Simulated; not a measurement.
# Ti3NbMnS7, PBE +U: a self-consistent calculation at fixed positions

Program: an electronic-structure code (development build), plane waves with its own PAW datasets. The cell is a crystal's, with a point defect. It was generated, and needn't be a real material.

## Input

Lengths are in Å, energies in eV and positions fractional. Keys for the starting density, mixing and convergence are left out.

```yaml
crystal:
  lattice:
    - [-0.036779, 3.5008, 0.005501]
    - [5.729361, -1.810228, 0.010495]
    - [2.641176, -0.043766, -10.284004]
  atoms:
    - { symbol: Ti, position: [0.145083, 0.245721, 0.073465] }
    - { symbol: Nb, position: [0.851789, 0.720827, 0.909803] }
    - { symbol: Ti, position: [0.337295, 0.629021, 0.334809] }
    - { symbol: Ti, position: [0.712171, 0.375095, 0.645772] }
    - { symbol: Mn, position: [0.940379, 0.974368, 0.51145] }
    - { symbol: S, position: [0.916706, 0.92623, 0.276667] }
    - { symbol: S, position: [0.026909, 0.050615, 0.701513] }
    - { symbol: S, position: [0.196776, 0.512148, 0.853898] }
    - { symbol: S, position: [0.699494, 0.488694, 0.137206] }
    - { symbol: S, position: [0.378508, 0.731129, 0.548259] }
    - { symbol: S, position: [0.626665, 0.268512, 0.454447] }
    - { symbol: S, position: [0.466948, 0.987296, 0.003975] }
  symmetry: { detect: false, time_reversal: true }
kpoints:
  mp_grid: { grid: [5, 3, 2], shift: [0.5, 0.0, 0.5] }
magnetization:
  spin_polarized: true
scf:
  occupations: { method: fermi_dirac }
  lower_state_search: "off"
hamiltonian:
  pseudopotentials: { kind: paw }
  xc: pbe
  hubbard:
    projectors: all-electron-ortho-atomic
    sites:
      - { species: Mn, l: d, u_eff: 3.64 }
      - { species: Nb, l: d, u_eff: 2.57 }
      - { species: Ti, l: d, u_eff: 5.1 }
total_charge: 1
basis:
  ecutwfc: 420
```

## Result

- Free energy: -22269.5693 eV per cell, -1855.7974 eV per atom (its zero depends on the PAW datasets)
- Energy extrapolated to zero smearing: -22269.5290 eV per cell
- Valence electrons: 105
- k-points at the start of the run: 15
- Spin: collinear
- Total spin moment of the cell: about 9.0 μB

Electrons near each atom are the smooth valence density's integral over a sphere (radii in Å: Ti 1.40, Nb 1.40, Mn 1.40, S 1.32). The spheres may overlap, only waves up to 11 Å⁻¹ are summed, and the values aren't ionic charges. The spin moments are the program's own, from other spheres that don't overlap.

| Atom | Electrons | Spin moment, μB |
|---|---|---|
| Ti 1 | 10.93 | 0.83 |
| Nb 2 | 11.51 | 0.68 |
| Ti 3 | 10.70 | 0.92 |
| Ti 4 | 10.73 | 0.98 |
| Mn 5 | 14.95 | 3.53 |
| S 6 | 5.52 | -0.07 |
| S 7 | 5.58 | -0.06 |
| S 8 | 5.73 | -0.03 |
| S 9 | 5.53 | -0.05 |
| S 10 | 5.76 | -0.01 |
| S 11 | 5.58 | -0.04 |
| S 12 | 5.41 | -0.04 |

Long-wave Fourier components of the smooth valence density, as its integral over the cell times exp(-iG·r), in electrons:

| h k l | d, Å | Re | Im |
|---|---|---|---|
| 0 0 1 | 10.290 | -7.30 | 1.67 |
| 0 1 0 | 5.534 | 0.55 | 3.56 |
| 0 1 1 | 5.468 | -6.73 | -1.35 |
| 0 0 2 | 5.145 | 18.0 | -3.00 |
| 0 1 -1 | 4.439 | -10.1 | -1.47 |
| 0 1 2 | 4.339 | -10.2 | -5.46 |
| 0 0 3 | 3.430 | 2.34 | 5.34 |
| 0 1 -2 | 3.376 | 33.8 | 1.66 |
| 1 -1 0 | 3.356 | 14.8 | 2.44 |
| 1 0 0 | 3.319 | 11.7 | 5.24 |
| 0 1 3 | 3.303 | -27.4 | -3.68 |
| 1 -1 -1 | 3.267 | -8.60 | -1.09 |
| 1 0 1 | 3.226 | -9.13 | -1.61 |
| 1 -1 1 | 3.120 | 11.3 | -5.63 |

This state isn't known to be the ground state.
